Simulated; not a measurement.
# Cu3SbS4, a composed functional: a self-consistent calculation at fixed positions

Program: an electronic-structure code (development build), plane waves with its own PAW datasets. The cell is a known structure type with other elements put in, at an estimated volume. It was generated, and needn't be a real material.

## Input

Lengths are in Å, energies in eV and positions fractional. Keys for the starting density, mixing and convergence are left out.

```yaml
crystal:
  lattice:
    - [0.0, 5.522323, 0.0]
    - [5.522323, 0.0, 0.0]
    - [2.761161, 2.761161, -5.501934]
  atoms:
    - { symbol: Cu, position: [0.5, 0.5, 0.0] }
    - { symbol: Sb, position: [0.0, 0.0, 0.0] }
    - { symbol: S, position: [0.61081, 0.61081, 0.26258] }
    - { symbol: S, position: [0.38919, 0.87339, 0.73742] }
    - { symbol: S, position: [0.12661, 0.12661, 0.26258] }
    - { symbol: S, position: [0.87339, 0.38919, 0.73742] }
    - { symbol: Cu, position: [0.75, 0.25, 0.5] }
    - { symbol: Cu, position: [0.25, 0.75, 0.5] }
kpoints:
  mp_grid: { grid: [2, 2, 2], shift: [0, 0, 0] }
magnetization:
  spin_polarized: false
scf:
  occupations: { method: fermi_dirac }
hamiltonian:
  pseudopotentials: { kind: paw }
  xc: { preset: r2scan0, exx: 0.311 }
basis:
  ecutwfc: 500
```

## Result

The hybrid ran on the mesh above. Its free energy and density were then corrected to a 4×4×3 mesh, by adding the change that an r2SCAN run showed between the two meshes.

- Free energy: -30009.3295 eV per cell, -3751.1662 eV per atom (its zero depends on the PAW datasets)
- Valence electrons: 96
- k-points at the start of the run: 4
- Spin: not polarised

Electrons near each atom are the smooth valence density's integral over a sphere (radii in Å: Cu 1.40, Sb 1.40, S 1.32). The spheres may overlap, only waves up to 11 Å⁻¹ are summed, and the values aren't ionic charges.

| Atom | Electrons |
|---|---|
| Cu 1 | 18.56 |
| Sb 2 | 12.97 |
| S 3 | 5.36 |
| S 4 | 5.36 |
| S 5 | 5.36 |
| S 6 | 5.36 |
| Cu 7 | 18.66 |
| Cu 8 | 18.66 |

Long-wave Fourier components of the smooth valence density, as its integral over the cell times exp(-iG·r), in electrons:

| h k l | d, Å | Re | Im |
|---|---|---|---|
| 0 0 1 | 5.502 | -6.61 | 0.00 |
| 0 1 0 | 4.936 | -5.94 | 0.00 |
| 0 1 1 | 4.936 | -5.94 | 0.00 |
| 1 0 0 | 4.936 | -5.94 | 0.00 |
| 1 0 1 | 4.936 | -5.94 | 0.00 |
| 1 1 1 | 3.905 | -5.82 | 0.00 |
| 1 -1 0 | 3.905 | -5.83 | 0.00 |
| 1 1 0 | 3.184 | 54.2 | -11.5 |
| 1 1 2 | 3.184 | 54.2 | 11.5 |
| 1 -1 1 | 3.184 | 54.2 | -11.5 |
| 1 -1 -1 | 3.184 | 54.2 | 11.5 |
| 0 1 2 | 3.055 | -5.67 | 0.00 |
| 0 1 -1 | 3.055 | -5.67 | 0.00 |
| 1 0 2 | 3.055 | -5.67 | 0.00 |

This state isn't known to be the ground state.
